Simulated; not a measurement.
# H, r2SCAN: a self-consistent calculation at fixed positions

Program: an electronic-structure code (development build), plane waves with its own PAW datasets. The system is an isolated atom, molecule or cluster in a periodic box.

## Input

Lengths are in Å, energies in eV and positions fractional. Keys for the starting density, mixing and convergence are left out.

```yaml
crystal:
  lattice:
    - [10.35284, 0.0, 0.0]
    - [0.0, 9.049468, 0.0]
    - [0.0, 0.0, 8.820889]
  atoms:
    - { symbol: H, position: [0.077175, 0.765138, 0.561476] }
kpoints:
  mp_grid: { grid: [1, 1, 1], shift: [0.0, 0.0, 0.0] }
magnetization:
  spin_polarized: false
scf:
  occupations: { method: fermi_dirac }
  lower_state_search: "off"
hamiltonian:
  pseudopotentials: { kind: paw }
  xc: r2scan
basis:
  ecutwfc: 500
```

## Result

- Free energy: -12.4615 eV per cell, -12.4615 eV per atom (its zero depends on the PAW datasets)
- Energy extrapolated to zero smearing: -12.3921 eV per cell
- Valence electrons: 1
- k-points at the start of the run: 1
- Spin: not polarised

Electrons near each atom are the smooth valence density's integral over a sphere (radii in Å: H 0.66). The spheres may overlap, only waves up to 11 Å⁻¹ are summed, and the values aren't ionic charges.

| Atom | Electrons |
|---|---|
| H 1 | 0.41 |

Long-wave Fourier components of the smooth valence density, as its integral over the cell times exp(-iG·r), in electrons:

| h k l | d, Å | Re | Im |
|---|---|---|---|
| 1 0 0 | 10.353 | 0.83 | -0.44 |
| 0 1 0 | 9.050 | 0.09 | 0.92 |
| 0 0 1 | 8.821 | -0.85 | 0.35 |
| 1 1 0 | 6.813 | 0.48 | 0.73 |
| 1 -1 0 | 6.813 | -0.33 | -0.81 |
| 1 0 1 | 6.714 | -0.56 | 0.66 |
| 1 0 -1 | 6.714 | -0.86 | 0.09 |
| 0 1 1 | 6.317 | -0.39 | -0.76 |
| 0 1 -1 | 6.317 | 0.24 | -0.82 |
| 1 1 1 | 5.392 | -0.66 | -0.46 |
| 1 1 -1 | 5.392 | -0.15 | -0.79 |
| 1 -1 1 | 5.392 | 0.56 | 0.57 |
| 1 -1 -1 | 5.392 | 0.00 | 0.81 |
| 2 0 0 | 5.176 | 0.45 | -0.65 |

This state isn't known to be the ground state.
